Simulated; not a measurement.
# Ni8Sn4V4, PBE: a self-consistent calculation at fixed positions

Program: an electronic-structure code (development build), plane waves with its own PAW datasets. The cell is a slab in vacuum. It was generated, and needn't be a real material.

## Input

Lengths are in Å, energies in eV and positions fractional. Keys for the starting density, mixing and convergence are left out.

```yaml
crystal:
  lattice:
    - [4.347636, 0.0, 0.0]
    - [0.07932, -4.261942, 0.0]
    - [0.0, 0.0, 20.962427]
  atoms:
    - { symbol: Ni, position: [0.117218, 0.358287, 0.034936] }
    - { symbol: Ni, position: [0.604446, 0.848529, 0.178475] }
    - { symbol: Ni, position: [0.093422, 0.333467, 0.325886] }
    - { symbol: Ni, position: [0.557605, 0.848116, 0.466967] }
    - { symbol: Ni, position: [0.620067, 0.877828, 0.035712] }
    - { symbol: Ni, position: [0.097557, 0.353797, 0.176941] }
    - { symbol: Ni, position: [0.584492, 0.840973, 0.325093] }
    - { symbol: Ni, position: [0.071108, 0.355223, 0.467716] }
    - { symbol: Sn, position: [0.612655, 0.37622, 0.106844] }
    - { symbol: Sn, position: [0.096454, 0.865456, 0.251675] }
    - { symbol: Sn, position: [0.571165, 0.349736, 0.397425] }
    - { symbol: Sn, position: [0.06963, 0.845625, 0.538096] }
    - { symbol: V, position: [0.121888, 0.86096, 0.104884] }
    - { symbol: V, position: [0.592495, 0.356178, 0.250977] }
    - { symbol: V, position: [0.081481, 0.856702, 0.396925] }
    - { symbol: V, position: [0.563306, 0.339183, 0.538527] }
kpoints:
  mp_grid: { grid: [4, 4, 1], shift: [0.5, 0.5, 0.0] }
magnetization:
  spin_polarized: false
scf:
  occupations: { method: fermi_dirac }
  lower_state_search: "off"
hamiltonian:
  pseudopotentials: { kind: paw }
  xc: pbe
basis:
  ecutwfc: 420
```

## Result

- Free energy: -82461.5474 eV per cell, -5153.8467 eV per atom (its zero depends on the PAW datasets)
- Energy extrapolated to zero smearing: -82461.1757 eV per cell
- Valence electrons: 252
- k-points at the start of the run: 8
- Spin: not polarised

Electrons near each atom are the smooth valence density's integral over a sphere (radii in Å: Ni 1.38, Sn 1.40, V 1.40). The spheres may overlap, only waves up to 11 Å⁻¹ are summed, and the values aren't ionic charges.

| Atom | Electrons |
|---|---|
| Ni 1 | 17.36 |
| Ni 2 | 17.84 |
| Ni 3 | 17.83 |
| Ni 4 | 17.88 |
| Ni 5 | 17.38 |
| Ni 6 | 17.82 |
| Ni 7 | 17.82 |
| Ni 8 | 17.87 |
| Sn 9 | 12.56 |
| Sn 10 | 12.54 |
| Sn 11 | 12.60 |
| Sn 12 | 12.40 |
| V 13 | 12.13 |
| V 14 | 12.13 |
| V 15 | 12.20 |
| V 16 | 11.88 |

Long-wave Fourier components of the smooth valence density, as its integral over the cell times exp(-iG·r), in electrons:

| h k l | d, Å | Re | Im |
|---|---|---|---|
| 0 0 1 | 20.962 | -27.2 | -132 |
| 0 0 2 | 10.481 | 32.1 | -11.9 |
| 0 0 3 | 6.987 | -19.6 | -33.1 |
| 0 0 4 | 5.241 | 20.7 | -18.3 |
| 1 0 0 | 4.347 | -1.25 | -2.90 |
| 0 1 0 | 4.262 | 1.60 | -1.00 |
| 1 0 1 | 4.256 | 0.13 | 3.58 |
| 1 0 -1 | 4.256 | 1.85 | 1.47 |
| 0 0 5 | 4.192 | -8.35 | -7.84 |
| 0 1 1 | 4.176 | -0.27 | -1.16 |
| 0 1 -1 | 4.176 | 0.40 | -0.09 |
| 1 0 2 | 4.015 | 1.66 | -2.50 |
| 1 0 -2 | 4.015 | -1.51 | -0.65 |
| 0 1 2 | 3.948 | 0.82 | 0.24 |

This state isn't known to be the ground state.
